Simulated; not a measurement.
# Cl2O2Sm2, revPBE: a self-consistent calculation at fixed positions

Program: an electronic-structure code (development build), plane waves with its own PAW datasets. The cell is a slab in vacuum. It was generated, and needn't be a real material.

## Input

Lengths are in Å, energies in eV and positions fractional. Keys for the starting density, mixing and convergence are left out.

```yaml
crystal:
  lattice:
    - [3.799073, 0.0, 0.0]
    - [0.874961, 7.85942, 0.0]
    - [0.0, 0.0, 12.015709]
  atoms:
    - { symbol: Cl, position: [0.992459, 0.660314, 0.230502] }
    - { symbol: Cl, position: [0.48451, 0.351136, 0.073312] }
    - { symbol: O, position: [0.011587, 0.994117, 0.0906] }
    - { symbol: O, position: [0.446185, 0.997541, 0.244431] }
    - { symbol: Sm, position: [0.987944, 0.149264, 0.231201], spin: 5.0 }
    - { symbol: Sm, position: [0.469299, 0.844887, 0.079755], spin: 5.0 }
kpoints:
  mp_grid: { grid: [5, 3, 1], shift: [0.0, 0.0, 0.0] }
magnetization:
  spin_polarized: true
scf:
  occupations: { method: methfessel_paxton, width: 0.1377 }
hamiltonian:
  pseudopotentials: { kind: paw }
  xc: revpbe
basis:
  ecutwfc: 420
```

## Result

- Free energy: -19813.7515 eV per cell, -3302.2919 eV per atom (its zero depends on the PAW datasets)
- Energy extrapolated to zero smearing: -19813.7561 eV per cell
- Valence electrons: 58
- k-points at the start of the run: 8
- Spin: collinear
- Total spin moment of the cell: about 10.0 μB

Electrons near each atom are the smooth valence density's integral over a sphere (radii in Å: Cl 1.28, O 0.95, Sm 1.40). The spheres may overlap, only waves up to 11 Å⁻¹ are summed, and the values aren't ionic charges. The spin moments are the program's own, from other spheres that don't overlap.

| Atom | Electrons | Spin moment, μB |
|---|---|---|
| Cl 1 | 6.18 | -0.08 |
| Cl 2 | 6.17 | -0.06 |
| O 3 | 5.77 | -0.15 |
| O 4 | 5.68 | -0.18 |
| Sm 5 | 13.98 | 4.82 |
| Sm 6 | 13.89 | 4.89 |

Long-wave Fourier components of the smooth valence density, as the integral over the cell of the density times exp(-iG·r), in electrons:

| h k l | d, Å | Re | Im |
|---|---|---|---|
| 0 0 1 | 12.016 | 27.2 | -41.3 |
| 0 1 0 | 7.859 | 20.7 | 0.84 |
| 0 1 1 | 6.577 | 6.92 | -11.1 |
| 0 1 -1 | 6.577 | 10.9 | 20.1 |
| 0 0 2 | 6.008 | -11.3 | -26.3 |
| 0 1 2 | 4.773 | -1.79 | -2.07 |
| 0 1 -2 | 4.773 | -9.47 | 16.8 |
| 0 0 3 | 4.005 | -5.23 | -0.93 |
| 0 2 0 | 3.930 | -0.13 | 0.52 |
| 1 0 0 | 3.776 | 0.43 | -3.52 |
| 0 2 1 | 3.735 | -7.73 | 10.7 |
| 0 2 -1 | 3.735 | 6.32 | 11.5 |
| 1 0 1 | 3.602 | -8.76 | -7.85 |
| 1 0 -1 | 3.602 | -4.71 | 3.22 |

This state isn't known to be the ground state. An open f shell has many self-consistent states, and a run often ends in a higher one.
